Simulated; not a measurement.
# ThSi2Mn2, PBE: a self-consistent calculation at fixed positions

Program: an electronic-structure code (development build), plane waves with its own PAW datasets. The cell matches entry 2310520 of the Crystallography Open Database, at 0.986 times its volume per atom.

## Input

Lengths are in Å, energies in eV and positions fractional. Keys for the starting density, mixing and convergence are left out.

```yaml
crystal:
  lattice:
    - [0.0, 4.00274, 0.0]
    - [4.00274, 0.0, 0.0]
    - [2.00137, 2.00137, -5.222674]
  atoms:
    - { symbol: Th, position: [0.0, 0.0, 0.0] }
    - { symbol: Si, position: [0.386, 0.386, 0.228] }
    - { symbol: Si, position: [0.614, 0.614, 0.772] }
    - { symbol: Mn, position: [0.75, 0.25, 0.5] }
    - { symbol: Mn, position: [0.25, 0.75, 0.5] }
kpoints:
  mp_grid: { grid: [5, 5, 4], shift: [0.5, 0.5, 0.5] }
magnetization:
  spin_polarized: false
scf:
  occupations: { method: fermi_dirac }
  lower_state_search: "off"
hamiltonian:
  pseudopotentials: { kind: paw }
  xc: pbe
basis:
  ecutwfc: 420
```

## Result

- Free energy: -22305.2332 eV per cell, -4461.0466 eV per atom (its zero depends on the PAW datasets)
- Energy extrapolated to zero smearing: -22305.0955 eV per cell
- Valence electrons: 50
- k-points at the start of the run: 30
- Spin: not polarised

Electrons near each atom are the smooth valence density's integral over a sphere (radii in Å: Th 1.40, Si 1.40, Mn 1.40). The spheres may overlap, only waves up to 11 Å⁻¹ are summed, and the values aren't ionic charges.

| Atom | Electrons |
|---|---|
| Th 1 | 8.58 |
| Si 2 | 3.77 |
| Si 3 | 3.77 |
| Mn 4 | 14.67 |
| Mn 5 | 14.67 |

Long-wave Fourier components of the smooth valence density, as its integral over the cell times exp(-iG·r), in electrons:

| h k l | d, Å | Re | Im |
|---|---|---|---|
| 0 0 1 | 5.223 | -17.6 | 0.00 |
| 0 1 0 | 3.738 | 2.88 | 0.00 |
| 0 1 1 | 3.738 | 2.88 | 0.00 |
| 1 0 0 | 3.738 | 2.88 | 0.00 |
| 1 0 1 | 3.738 | 2.88 | 0.00 |
| 1 1 1 | 2.830 | -14.9 | 0.00 |
| 1 -1 0 | 2.830 | -14.9 | 0.00 |
| 0 1 2 | 2.627 | 3.53 | 0.00 |
| 0 1 -1 | 2.627 | 3.53 | 0.00 |
| 1 0 2 | 2.627 | 3.53 | 0.00 |
| 1 0 -1 | 2.627 | 3.53 | 0.00 |
| 0 0 2 | 2.611 | 20.2 | 0.00 |
| 1 1 0 | 2.488 | 20.7 | 0.00 |
| 1 1 2 | 2.488 | 20.7 | 0.00 |

This state isn't known to be the ground state.
